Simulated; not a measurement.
# Pb12S12Ir8, a composed functional: a self-consistent calculation at fixed positions

Program: an electronic-structure code (development build), plane waves with its own PAW datasets. The cell is disordered. It was generated, and needn't be a real material.

## Input

Lengths are in Å, energies in eV and positions fractional. Keys for the starting density, mixing and convergence are left out.

```yaml
crystal:
  lattice:
    - [9.476518, 0.093331, -1.452368]
    - [-3.221798, 8.492377, 1.423526]
    - [-0.272724, -1.269141, 9.26919]
  atoms:
    - { symbol: Pb, position: [0.669241, 0.035913, 0.771368] }
    - { symbol: Pb, position: [0.757173, 0.731337, 0.939707] }
    - { symbol: Pb, position: [0.206757, 0.781854, 0.989848] }
    - { symbol: Pb, position: [0.857619, 0.368741, 0.691282] }
    - { symbol: Pb, position: [0.697706, 0.635381, 0.251234] }
    - { symbol: Pb, position: [0.631965, 0.941511, 0.087299] }
    - { symbol: Pb, position: [0.542137, 0.948173, 0.386835] }
    - { symbol: Pb, position: [0.452602, 0.443109, 0.001081] }
    - { symbol: Pb, position: [0.292602, 0.952055, 0.553983] }
    - { symbol: Pb, position: [0.946373, 0.181472, 0.022283] }
    - { symbol: Pb, position: [0.159563, 0.307987, 0.774083] }
    - { symbol: Pb, position: [0.639598, 0.730391, 0.610484] }
    - { symbol: S, position: [0.068061, 0.974161, 0.702126] }
    - { symbol: S, position: [0.054289, 0.337677, 0.479088] }
    - { symbol: S, position: [0.841638, 0.175746, 0.28501] }
    - { symbol: S, position: [0.164297, 0.066843, 0.96711] }
    - { symbol: S, position: [0.014766, 0.832203, 0.16344] }
    - { symbol: S, position: [0.594465, 0.429119, 0.72128] }
    - { symbol: S, position: [0.887153, 0.859012, 0.466263] }
    - { symbol: S, position: [0.951666, 0.687882, 0.764913] }
    - { symbol: S, position: [0.053268, 0.56955, 0.188085] }
    - { symbol: S, position: [0.301142, 0.016794, 0.212352] }
    - { symbol: S, position: [0.84032, 0.095758, 0.547306] }
    - { symbol: S, position: [0.355623, 0.331143, 0.286172] }
    - { symbol: Ir, position: [0.42167, 0.147385, 0.838214] }
    - { symbol: Ir, position: [0.776369, 0.407946, 0.988097] }
    - { symbol: Ir, position: [0.09773, 0.096152, 0.342907] }
    - { symbol: Ir, position: [0.432032, 0.72436, 0.828528] }
    - { symbol: Ir, position: [0.374146, 0.632617, 0.218297] }
    - { symbol: Ir, position: [0.968058, 0.598304, 0.454049] }
    - { symbol: Ir, position: [0.29506, 0.622172, 0.516728] }
    - { symbol: Ir, position: [0.586248, 0.249882, 0.216326] }
kpoints:
  mp_grid: { grid: [2, 2, 2], shift: [0.0, 0.0, 0.5] }
magnetization:
  spin_polarized: false
scf:
  occupations: { method: fermi_dirac }
  lower_state_search: "off"
hamiltonian:
  pseudopotentials: { kind: paw }
  xc: { exchange: b88, correlation: pbe }
basis:
  ecutwfc: 420
```

## Result

- Free energy: -250042.5345 eV per cell, -7813.8292 eV per atom (its zero depends on the PAW datasets)
- Energy extrapolated to zero smearing: -250042.0551 eV per cell
- Valence electrons: 376
- k-points at the start of the run: 4
- Spin: not polarised

Electrons near each atom are the smooth valence density's integral over a sphere (radii in Å: Pb 1.40, S 1.32, Ir 1.40). The spheres may overlap, only waves up to 11 Å⁻¹ are summed, and the values aren't ionic charges.

| Atom | Electrons |
|---|---|
| Pb 1 | 12.06 |
| Pb 2 | 12.05 |
| Pb 3 | 11.96 |
| Pb 4 | 12.00 |
| Pb 5 | 11.98 |
| Pb 6 | 12.02 |
| Pb 7 | 12.02 |
| Pb 8 | 11.99 |
| Pb 9 | 11.91 |
| Pb 10 | 11.99 |
| Pb 11 | 11.97 |
| Pb 12 | 12.00 |
| S 13 | 5.12 |
| S 14 | 5.15 |
| S 15 | 5.19 |
| S 16 | 5.22 |
| S 17 | 5.15 |
| S 18 | 5.10 |
| S 19 | 5.19 |
| S 20 | 5.15 |
| S 21 | 5.02 |
| S 22 | 5.15 |
| S 23 | 5.25 |
| S 24 | 5.02 |
| Ir 25 | 15.52 |
| Ir 26 | 15.53 |
| Ir 27 | 15.53 |
| Ir 28 | 15.63 |
| Ir 29 | 15.57 |
| Ir 30 | 15.49 |
| Ir 31 | 15.49 |
| Ir 32 | 15.52 |

Long-wave Fourier components of the smooth valence density, as its integral over the cell times exp(-iG·r), in electrons:

| h k l | d, Å | Re | Im |
|---|---|---|---|
| 0 0 1 | 9.203 | 18.0 | -1.72 |
| 1 0 0 | 8.798 | -21.8 | 7.78 |
| 0 1 0 | 8.571 | 2.82 | 15.8 |
| 1 -1 0 | 7.674 | -13.2 | 11.9 |
| 1 0 -1 | 7.016 | -23.6 | 18.9 |
| 0 1 -1 | 6.365 | -8.15 | -19.1 |
| 1 -1 -1 | 6.310 | 16.0 | -6.13 |
| 0 1 1 | 6.183 | -2.06 | -17.9 |
| 1 0 1 | 5.859 | -26.7 | 16.5 |
| 1 -1 1 | 5.551 | 3.86 | -19.8 |
| 1 1 0 | 5.264 | 4.31 | -28.8 |
| 1 1 -1 | 4.837 | 6.07 | 20.6 |
| 2 -1 0 | 4.653 | 10.9 | -20.1 |
| 0 0 2 | 4.601 | -1.79 | 14.2 |

This state isn't known to be the ground state.
